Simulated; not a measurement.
# YNb6Sn6, r2SCAN: a self-consistent calculation at fixed positions

Program: an electronic-structure code (development build), plane waves with its own PAW datasets. The cell is strained, with displaced atoms. It was generated, and needn't be a real material.

## Input

Lengths are in Å, energies in eV and positions fractional. Keys for the starting density, mixing and convergence are left out.

```yaml
crystal:
  lattice:
    - [2.832329, 5.083129, 0.162275]
    - [-2.914056, 5.130314, 0.050875]
    - [0.184065, 0.203333, 9.802263]
  atoms:
    - { symbol: "Y", position: [0.025775, 0.036762, 0.502228] }
    - { symbol: Nb, position: [0.413213, 0.581252, 0.240091] }
    - { symbol: Nb, position: [0.524201, 0.969693, 0.267318] }
    - { symbol: Nb, position: [0.042318, 0.473083, 0.231153] }
    - { symbol: Nb, position: [0.024906, 0.547497, 0.731477] }
    - { symbol: Nb, position: [0.476432, 0.968718, 0.72128] }
    - { symbol: Nb, position: [0.52596, 0.508464, 0.761309] }
    - { symbol: Sn, position: [0.034865, 0.993819, 0.209865] }
    - { symbol: Sn, position: [0.941748, 0.93662, 0.849994] }
    - { symbol: Sn, position: [0.64593, 0.706206, 0.987821] }
    - { symbol: Sn, position: [0.306737, 0.349795, 0.018767] }
    - { symbol: Sn, position: [0.67658, 0.715176, 0.48842] }
    - { symbol: Sn, position: [0.326355, 0.371186, 0.517711] }
kpoints:
  mp_grid: { grid: [4, 4, 2], shift: [0.5, 0.5, 0.5] }
magnetization:
  spin_polarized: false
scf:
  occupations: { method: fermi_dirac }
  lower_state_search: "off"
hamiltonian:
  pseudopotentials: { kind: paw }
  xc: r2scan
basis:
  ecutwfc: 500
```

## Result

- Free energy: -67468.7522 eV per cell, -5189.9040 eV per atom (its zero depends on the PAW datasets)
- Energy extrapolated to zero smearing: -67468.6114 eV per cell
- Valence electrons: 173
- k-points at the start of the run: 16
- Spin: not polarised

Electrons near each atom are the smooth valence density's integral over a sphere (radii in Å: Y 1.40, Nb 1.40, Sn 1.40). The spheres may overlap, only waves up to 11 Å⁻¹ are summed, and the values aren't ionic charges.

| Atom | Electrons |
|---|---|
| Y 1 | 8.84 |
| Nb 2 | 11.68 |
| Nb 3 | 11.45 |
| Nb 4 | 11.61 |
| Nb 5 | 11.63 |
| Nb 6 | 11.44 |
| Nb 7 | 11.34 |
| Sn 8 | 12.70 |
| Sn 9 | 12.49 |
| Sn 10 | 12.36 |
| Sn 11 | 12.50 |
| Sn 12 | 12.59 |
| Sn 13 | 12.53 |

Long-wave Fourier components of the smooth valence density, as its integral over the cell times exp(-iG·r), in electrons:

| h k l | d, Å | Re | Im |
|---|---|---|---|
| 0 0 1 | 9.790 | -0.93 | -2.13 |
| 1 1 0 | 5.103 | -17.6 | 6.38 |
| 0 1 0 | 5.042 | -9.14 | 18.2 |
| 1 0 0 | 4.968 | -10.3 | -9.12 |
| 0 0 2 | 4.895 | -19.9 | -2.69 |
| 1 1 1 | 4.605 | -2.33 | 1.75 |
| 1 0 1 | 4.530 | -8.14 | -2.04 |
| 0 1 -1 | 4.507 | 1.13 | 5.85 |
| 0 1 1 | 4.459 | -5.68 | -1.03 |
| 1 1 -1 | 4.449 | 9.30 | 5.87 |
| 1 0 -1 | 4.337 | 12.1 | 4.08 |
| 1 1 2 | 3.609 | -11.9 | 6.60 |
| 1 0 2 | 3.585 | -19.8 | 5.99 |
| 0 1 -2 | 3.536 | 2.49 | -15.2 |

This state isn't known to be the ground state.
